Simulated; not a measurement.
# IrCu3N, r2SCANh: a self-consistent calculation at fixed positions

Program: an electronic-structure code (development build), plane waves with its own PAW datasets. The cell is a known structure type with other elements put in, at an estimated volume. It was generated, and needn't be a real material.

## Input

Lengths are in Å, energies in eV and positions fractional. Keys for the starting density, mixing and convergence are left out.

```yaml
crystal:
  lattice:
    - [3.896183, 0.0, 0.0]
    - [0.0, 3.896183, 0.0]
    - [0.0, 0.0, 3.896183]
  atoms:
    - { symbol: Ir, position: [0.0, 0.0, 0.0], spin: 1.0 }
    - { symbol: Cu, position: [0.0, 0.5, 0.5], spin: 1.0 }
    - { symbol: Cu, position: [0.5, 0.0, 0.5], spin: 1.0 }
    - { symbol: Cu, position: [0.5, 0.5, 0.0], spin: 1.0 }
    - { symbol: "N", position: [0.5, 0.5, 0.5], spin: 0.0 }
kpoints:
  mp_grid: { grid: [3, 3, 3], shift: [0, 0, 0] }
magnetization:
  spin_polarized: true
scf:
  occupations: { method: fermi_dirac }
hamiltonian:
  pseudopotentials: { kind: paw }
  xc: r2scanh
basis:
  ecutwfc: 500
```

## Result

The hybrid ran on the mesh above. Its free energy and density were then corrected to a 5×5×5 mesh, by adding the change that an r2SCAN run showed between the two meshes.

- Free energy: -32220.2696 eV per cell, -6444.0539 eV per atom (its zero depends on the PAW datasets)
- Valence electrons: 79
- k-points at the start of the run: 4
- Spin: collinear, with every site's spin moment under 0.01 μB

Electrons near each atom are the smooth valence density's integral over a sphere (radii in Å: Ir 1.40, Cu 1.40, N 1.02). The spheres may overlap, only waves up to 11 Å⁻¹ are summed, and the values aren't ionic charges.

| Atom | Electrons |
|---|---|
| Ir 1 | 15.85 |
| Cu 2 | 19.05 |
| Cu 3 | 19.05 |
| Cu 4 | 19.05 |
| N 5 | 4.98 |

Long-wave Fourier components of the smooth valence density, as its integral over the cell times exp(-iG·r), in electrons:

| h k l | d, Å | Re | Im |
|---|---|---|---|
| 0 0 1 | 3.896 | -7.61 | 0.00 |
| 0 1 0 | 3.896 | -7.61 | 0.00 |
| 1 0 0 | 3.896 | -7.61 | 0.00 |
| 0 1 1 | 2.755 | -1.75 | 0.00 |
| 0 1 -1 | 2.755 | -1.75 | 0.00 |
| 1 0 1 | 2.755 | -1.75 | 0.00 |
| 1 0 -1 | 2.755 | -1.75 | 0.00 |
| 1 1 0 | 2.755 | -1.75 | 0.00 |
| 1 -1 0 | 2.755 | -1.75 | 0.00 |
| 1 1 1 | 2.249 | 41.7 | 0.00 |
| 1 1 -1 | 2.249 | 41.7 | 0.00 |
| 1 -1 1 | 2.249 | 41.7 | 0.00 |
| 1 -1 -1 | 2.249 | 41.7 | 0.00 |
| 0 0 2 | 1.948 | 40.9 | 0.00 |

This state isn't known to be the ground state.
